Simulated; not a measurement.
# W2Ga4Se4, a composed functional: a self-consistent calculation at fixed positions

Program: an electronic-structure code (development build), plane waves with its own PAW datasets. The cell is a crystal's, with a point defect. It was generated, and needn't be a real material.

## Input

Lengths are in Å, energies in eV and positions fractional. Keys for the starting density, mixing and convergence are left out.

```yaml
crystal:
  lattice:
    - [-0.088625, 6.886079, -0.100826]
    - [6.917149, -0.088625, -0.202854]
    - [3.564007, 3.473156, -5.229069]
  atoms:
    - { symbol: W, position: [0.016031, 0.028856, 0.96497] }
    - { symbol: W, position: [0.777694, 0.273739, 0.446202] }
    - { symbol: Ga, position: [0.627015, 0.414821, 0.175737] }
    - { symbol: Se, position: [0.156948, 0.456853, 0.674307] }
    - { symbol: Ga, position: [0.198669, 0.429479, 0.168865] }
    - { symbol: Ga, position: [0.168306, 0.862902, 0.685216] }
    - { symbol: Se, position: [0.939764, 0.678971, 0.662554] }
    - { symbol: Ga, position: [0.410026, 0.6276, 0.169605] }
    - { symbol: Se, position: [0.398407, 0.676383, 0.646779] }
    - { symbol: Se, position: [0.420002, 0.196773, 0.166793] }
kpoints:
  mp_grid: { grid: [3, 3, 4], shift: [0.0, 0.0, 0.0] }
magnetization:
  spin_polarized: false
scf:
  occupations: { method: cold, width: 0.2136 }
  lower_state_search: "off"
hamiltonian:
  pseudopotentials: { kind: paw }
  xc: { exchange: { pbe: 0.77, rpbe: 0.23 }, correlation: pbesol }
basis:
  ecutwfc: 420
```

## Result

- Free energy: -57852.8277 eV per cell, -5785.2828 eV per atom (its zero depends on the PAW datasets)
- Energy extrapolated to zero smearing: -57852.8111 eV per cell
- Valence electrons: 144
- k-points at the start of the run: 19
- Spin: not polarised

Electrons near each atom are the smooth valence density's integral over a sphere (radii in Å: W 1.40, Ga 1.40, Se 1.40). The spheres may overlap, only waves up to 11 Å⁻¹ are summed, and the values aren't ionic charges.

| Atom | Electrons |
|---|---|
| W 1 | 12.07 |
| W 2 | 12.13 |
| Ga 3 | 12.86 |
| Se 4 | 15.80 |
| Ga 5 | 12.89 |
| Ga 6 | 12.88 |
| Se 7 | 15.50 |
| Ga 8 | 12.55 |
| Se 9 | 15.64 |
| Se 10 | 15.40 |

Long-wave Fourier components of the smooth valence density, as its integral over the cell times exp(-iG·r), in electrons:

| h k l | d, Å | Re | Im |
|---|---|---|---|
| 0 1 1 | 5.872 | -31.3 | -6.45 |
| 1 0 1 | 5.776 | 3.24 | 31.3 |
| 1 0 0 | 5.615 | 2.12 | -30.4 |
| 0 1 0 | 5.556 | -32.5 | 0.97 |
| 0 0 1 | 5.069 | -2.95 | 2.28 |
| 1 -1 0 | 4.942 | -2.81 | 1.00 |
| 1 1 1 | 4.810 | 0.64 | -0.65 |
| 1 1 2 | 3.604 | 29.7 | -10.2 |
| 1 -1 -1 | 3.576 | 27.4 | 7.56 |
| 1 -1 1 | 3.503 | 21.8 | -12.9 |
| 0 2 1 | 3.453 | 21.7 | -3.50 |
| 2 0 1 | 3.441 | 19.3 | -1.52 |
| 1 1 0 | 3.385 | 21.5 | 13.2 |
| 0 1 2 | 3.109 | 38.2 | 21.3 |

This state isn't known to be the ground state.
